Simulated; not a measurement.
# K4ZnAs, r2SCAN: a self-consistent calculation at fixed positions

Program: an electronic-structure code (development build), plane waves with its own PAW datasets. The cell is a crystal's, with a point defect. It was generated, and needn't be a real material.

## Input

Lengths are in Å, energies in eV and positions fractional. Keys for the starting density, mixing and convergence are left out.

```yaml
crystal:
  lattice:
    - [5.527647, -0.133985, -0.09178]
    - [2.647388, 4.607554, -0.195286]
    - [2.582144, 1.222679, 9.21071]
  atoms:
    - { symbol: K, position: [0.769832, 0.836251, 0.627835] }
    - { symbol: K, position: [0.178898, 0.260792, 0.379604] }
    - { symbol: K, position: [0.569545, 0.645834, 0.16779] }
    - { symbol: K, position: [0.413808, 0.411963, 0.835283] }
    - { symbol: Zn, position: [0.032625, 0.991738, 0.998055] }
    - { symbol: As, position: [0.133811, 0.015563, 0.735064] }
kpoints:
  mp_grid: { grid: [4, 4, 2], shift: [0.0, 0.5, 0.0] }
magnetization:
  spin_polarized: false
scf:
  occupations: { method: fermi_dirac }
  lower_state_search: "off"
hamiltonian:
  pseudopotentials: { kind: paw }
  xc: r2scan
basis:
  ecutwfc: 500
```

## Result

- Free energy: -14360.7571 eV per cell, -2393.4595 eV per atom (its zero depends on the PAW datasets)
- Energy extrapolated to zero smearing: -14360.7229 eV per cell
- Valence electrons: 63
- k-points at the start of the run: 16
- Spin: not polarised

Electrons near each atom are the smooth valence density's integral over a sphere (radii in Å: K 1.40, Zn 1.40, As 1.40). The spheres may overlap, only waves up to 11 Å⁻¹ are summed, and the values aren't ionic charges.

| Atom | Electrons |
|---|---|
| K 1 | 7.87 |
| K 2 | 7.82 |
| K 3 | 7.83 |
| K 4 | 7.89 |
| Zn 5 | 11.08 |
| As 6 | 14.08 |

Long-wave Fourier components of the smooth valence density, as its integral over the cell times exp(-iG·r), in electrons:

| h k l | d, Å | Re | Im |
|---|---|---|---|
| 0 0 1 | 9.289 | 6.75 | 14.8 |
| 1 0 0 | 4.786 | 10.5 | -11.7 |
| 0 1 0 | 4.647 | 16.2 | 0.17 |
| 0 0 2 | 4.644 | -8.97 | -2.24 |
| 1 0 1 | 4.591 | 6.66 | 5.60 |
| 1 1 1 | 4.542 | 14.5 | 7.51 |
| 1 1 0 | 4.491 | 10.6 | -10.5 |
| 0 1 1 | 4.342 | 2.27 | 15.9 |
| 0 1 -1 | 3.992 | 1.90 | -11.0 |
| 1 0 -1 | 3.982 | -4.89 | -8.61 |
| 1 1 2 | 3.764 | -5.09 | 7.20 |
| 1 1 -1 | 3.680 | 22.1 | -9.95 |
| 1 0 2 | 3.667 | 21.1 | 6.64 |
| 0 1 2 | 3.472 | 18.9 | -6.34 |

This state isn't known to be the ground state.
